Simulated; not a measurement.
# O4Rh2, revPBE0: a self-consistent calculation at fixed positions

Program: an electronic-structure code (development build), plane waves with its own PAW datasets. The cell matches entry 1538934 of the Crystallography Open Database, at 0.982 times its volume per atom.

## Input

Lengths are in Å, energies in eV and positions fractional. Keys for the starting density, mixing and convergence are left out.

```yaml
crystal:
  lattice:
    - [4.462134, 0.0, 0.0]
    - [0.0, 4.462134, 0.0]
    - [0.0, 0.0, 3.071507]
  atoms:
    - { symbol: O, position: [0.307, 0.307, 0.0] }
    - { symbol: O, position: [0.193, 0.807, 0.5] }
    - { symbol: O, position: [0.693, 0.693, 0.0] }
    - { symbol: O, position: [0.807, 0.193, 0.5] }
    - { symbol: Rh, position: [0.0, 0.0, 0.0], spin: 1.0 }
    - { symbol: Rh, position: [0.5, 0.5, 0.5], spin: 1.0 }
kpoints:
  mp_grid: { grid: [4, 4, 6], shift: [0, 0, 0] }
magnetization:
  spin_polarized: true
scf:
  occupations: { method: fermi_dirac, width: 0.0152 }
hamiltonian:
  pseudopotentials: { kind: paw }
  xc: revpbe0
basis:
  ecutwfc: 420
```

## Result

- Free energy: -15083.7989 eV per cell, -2513.9665 eV per atom (its zero depends on the PAW datasets)
- Energy extrapolated to zero smearing: -15083.7987 eV per cell
- Valence electrons: 58
- k-points at the start of the run: 24
- Spin: collinear
- Total spin moment of the cell: about 2.0 μB

Electrons near each atom are the smooth valence density's integral over a sphere (radii in Å: O 0.95, Rh 1.40). The spheres may overlap, only waves up to 11 Å⁻¹ are summed, and the values aren't ionic charges. The spin moments are the program's own, from other spheres that don't overlap.

| Atom | Electrons | Spin moment, μB |
|---|---|---|
| O 1 | 5.77 | 0.21 |
| O 2 | 5.77 | 0.21 |
| O 3 | 5.77 | 0.21 |
| O 4 | 5.77 | 0.21 |
| Rh 5 | 17.07 | 0.46 |
| Rh 6 | 17.07 | 0.46 |

Long-wave Fourier components of the smooth valence density, as its integral over the cell times exp(-iG·r), in electrons:

| h k l | d, Å | Re | Im |
|---|---|---|---|
| 1 1 0 | 3.155 | 23.9 | 0.00 |
| 1 -1 0 | 3.155 | 23.9 | 0.00 |
| 0 1 1 | 2.530 | 12.5 | 0.00 |
| 0 1 -1 | 2.530 | 12.5 | 0.00 |
| 1 0 1 | 2.530 | 12.5 | 0.00 |
| 1 0 -1 | 2.530 | 12.5 | 0.00 |
| 0 2 0 | 2.231 | 5.20 | 0.00 |
| 2 0 0 | 2.231 | 5.20 | 0.00 |
| 1 1 1 | 2.201 | -11.8 | 0.00 |
| 1 1 -1 | 2.201 | -11.8 | 0.00 |
| 1 -1 1 | 2.201 | 11.8 | 0.00 |
| 1 -1 -1 | 2.201 | 11.8 | 0.00 |
| 1 2 0 | 1.996 | 7.41 | 0.00 |
| 1 -2 0 | 1.996 | -7.41 | 0.00 |

This state isn't known to be the ground state.
